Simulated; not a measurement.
# Ba2As2Li2, r2SCAN: a self-consistent calculation at fixed positions

Program: an electronic-structure code (development build), plane waves with its own PAW datasets. The cell is a known structure type with other elements put in, at an estimated volume. It was generated, and needn't be a real material.

## Input

Lengths are in Å, energies in eV and positions fractional. Keys for the starting density, mixing and convergence are left out.

```yaml
crystal:
  lattice:
    - [4.813666, 0.0, 0.0]
    - [-2.406833, 4.168761, 0.0]
    - [0.0, 0.0, 8.858434]
  atoms:
    - { symbol: Ba, position: [0.0, 0.0, 0.0] }
    - { symbol: Ba, position: [0.0, 0.0, 0.5] }
    - { symbol: As, position: [0.6667, 0.3333, 0.25] }
    - { symbol: As, position: [0.3334, 0.6667, 0.75] }
    - { symbol: Li, position: [0.3333, 0.6667, 0.25] }
    - { symbol: Li, position: [0.6666, 0.3333, 0.75] }
kpoints:
  mp_grid: { grid: [4, 4, 2], shift: [0.0, 0.0, 0.5] }
magnetization:
  spin_polarized: false
scf:
  occupations: { method: cold, width: 0.0127 }
  lower_state_search: "off"
hamiltonian:
  pseudopotentials: { kind: paw }
  xc: r2scan
basis:
  ecutwfc: 500
```

## Result

- Free energy: -22075.2935 eV per cell, -3679.2156 eV per atom (its zero depends on the PAW datasets)
- Energy extrapolated to zero smearing: -22075.2935 eV per cell
- Valence electrons: 56
- k-points at the start of the run: 7
- Spin: not polarised

Electrons near each atom are the smooth valence density's integral over a sphere (radii in Å: Ba 1.40, As 1.40, Li 1.40). The spheres may overlap, only waves up to 11 Å⁻¹ are summed, and the values aren't ionic charges.

| Atom | Electrons |
|---|---|
| Ba 1 | 7.34 |
| Ba 2 | 7.34 |
| As 3 | 14.04 |
| As 4 | 14.04 |
| Li 5 | 2.59 |
| Li 6 | 2.59 |

Long-wave Fourier components of the smooth valence density, as the integral over the cell of the density times exp(-iG·r), in electrons:

| h k l | d, Å | Re | Im |
|---|---|---|---|
| 0 0 2 | 4.429 | -18.0 | 0.00 |
| 0 1 0 | 4.169 | -3.54 | 0.00 |
| 1 0 0 | 4.169 | -3.55 | 0.00 |
| 1 -1 0 | 4.169 | -3.55 | 0.00 |
| 0 1 1 | 3.772 | -16.6 | 0.00 |
| 0 1 -1 | 3.772 | 16.6 | 0.00 |
| 1 0 1 | 3.772 | 16.6 | -0.01 |
| 1 0 -1 | 3.772 | -16.6 | 0.01 |
| 1 -1 1 | 3.772 | -16.6 | 0.01 |
| 1 -1 -1 | 3.772 | 16.6 | -0.01 |
| 0 1 2 | 3.036 | 19.0 | 0.00 |
| 0 1 -2 | 3.036 | 19.0 | 0.00 |
| 1 0 2 | 3.036 | 19.0 | 0.00 |
| 1 0 -2 | 3.036 | 19.0 | 0.00 |

This state isn't known to be the ground state.
